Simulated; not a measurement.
# F6KTl2Mo, r2SCAN +U: a self-consistent calculation at fixed positions

Program: an electronic-structure code (development build), plane waves with its own PAW datasets. The cell is strained, with displaced atoms. It was generated, and needn't be a real material.

## Input

Lengths are in Å, energies in eV and positions fractional. Keys for the starting density, mixing and convergence are left out.

```yaml
crystal:
  lattice:
    - [-0.038782, 4.37496, 4.422887]
    - [4.576932, -0.179518, 4.563624]
    - [4.377873, 4.316638, 0.01954]
  atoms:
    - { symbol: F, position: [0.767633, 0.233211, 0.218772] }
    - { symbol: F, position: [0.24117, 0.762315, 0.235313] }
    - { symbol: F, position: [0.229755, 0.77576, 0.773977] }
    - { symbol: F, position: [0.772515, 0.239428, 0.762107] }
    - { symbol: F, position: [0.229224, 0.224782, 0.781208] }
    - { symbol: F, position: [0.761703, 0.772053, 0.235936] }
    - { symbol: K, position: [0.500271, 0.490591, 0.519555] }
    - { symbol: Tl, position: [0.262193, 0.238863, 0.247126] }
    - { symbol: Tl, position: [0.751531, 0.74054, 0.752225] }
    - { symbol: Mo, position: [0.005082, 0.994315, 0.999652], spin: 2.0 }
kpoints:
  mp_grid: { grid: [4, 4, 4], shift: [0.0, 0.5, 0.5] }
magnetization:
  spin_polarized: true
scf:
  occupations: { method: fermi_dirac }
hamiltonian:
  pseudopotentials: { kind: paw }
  xc: r2scan
  hubbard:
    sites: [{ species: Mo, l: d, u_eff: 0.52 }]
    projectors: all-electron-ortho-atomic
basis:
  ecutwfc: 500
```

## Result

- Free energy: -34292.3000 eV per cell, -3429.2300 eV per atom (its zero depends on the PAW datasets)
- Energy extrapolated to zero smearing: -34292.2999 eV per cell
- Valence electrons: 91
- k-points at the start of the run: 32
- Spin: collinear
- Total spin moment of the cell: about 3.0 μB

Electrons near each atom are the smooth valence density's integral over a sphere (radii in Å: F 0.96, K 1.40, Tl 1.40, Mo 1.40). The spheres may overlap, only waves up to 11 Å⁻¹ are summed, and the values aren't ionic charges. The spin moments are the program's own, from other spheres that don't overlap.

| Atom | Electrons | Spin moment, μB |
|---|---|---|
| F 1 | 6.73 | 0.04 |
| F 2 | 6.73 | 0.04 |
| F 3 | 6.76 | 0.05 |
| F 4 | 6.74 | 0.03 |
| F 5 | 6.74 | 0.04 |
| F 6 | 6.73 | 0.04 |
| K 7 | 8.01 | 0.00 |
| Tl 8 | 11.07 | 0.00 |
| Tl 9 | 11.07 | 0.00 |
| Mo 10 | 12.71 | 1.63 |

Eigenvalues of the Hubbard occupation matrices (spin up; spin down):

- Mo 10 4d: 0.24 0.25 0.98 0.98 0.99; 0.10 0.11 0.11 0.21 0.22

Long-wave Fourier components of the smooth valence density, as its integral over the cell times exp(-iG·r), in electrons:

| h k l | d, Å | Re | Im |
|---|---|---|---|
| 0 1 0 | 5.363 | 8.64 | -0.06 |
| 1 0 0 | 5.144 | 7.29 | -0.29 |
| 1 1 1 | 5.083 | 9.33 | 0.44 |
| 0 0 1 | 5.055 | 9.33 | 0.81 |
| 0 1 1 | 4.490 | 11.5 | -1.75 |
| 1 1 0 | 4.480 | 11.3 | -1.33 |
| 1 0 1 | 4.430 | 11.0 | 0.15 |
| 1 -1 0 | 3.240 | 17.4 | -2.24 |
| 1 2 1 | 3.228 | 17.9 | 1.42 |
| 0 1 -1 | 3.191 | 17.2 | 1.03 |
| 1 0 -1 | 3.118 | 17.1 | -1.60 |
| 2 1 1 | 3.110 | 16.7 | 0.07 |
| 1 1 2 | 3.074 | 16.8 | -1.24 |
| 0 2 1 | 2.778 | -0.26 | 0.60 |

This state isn't known to be the ground state.
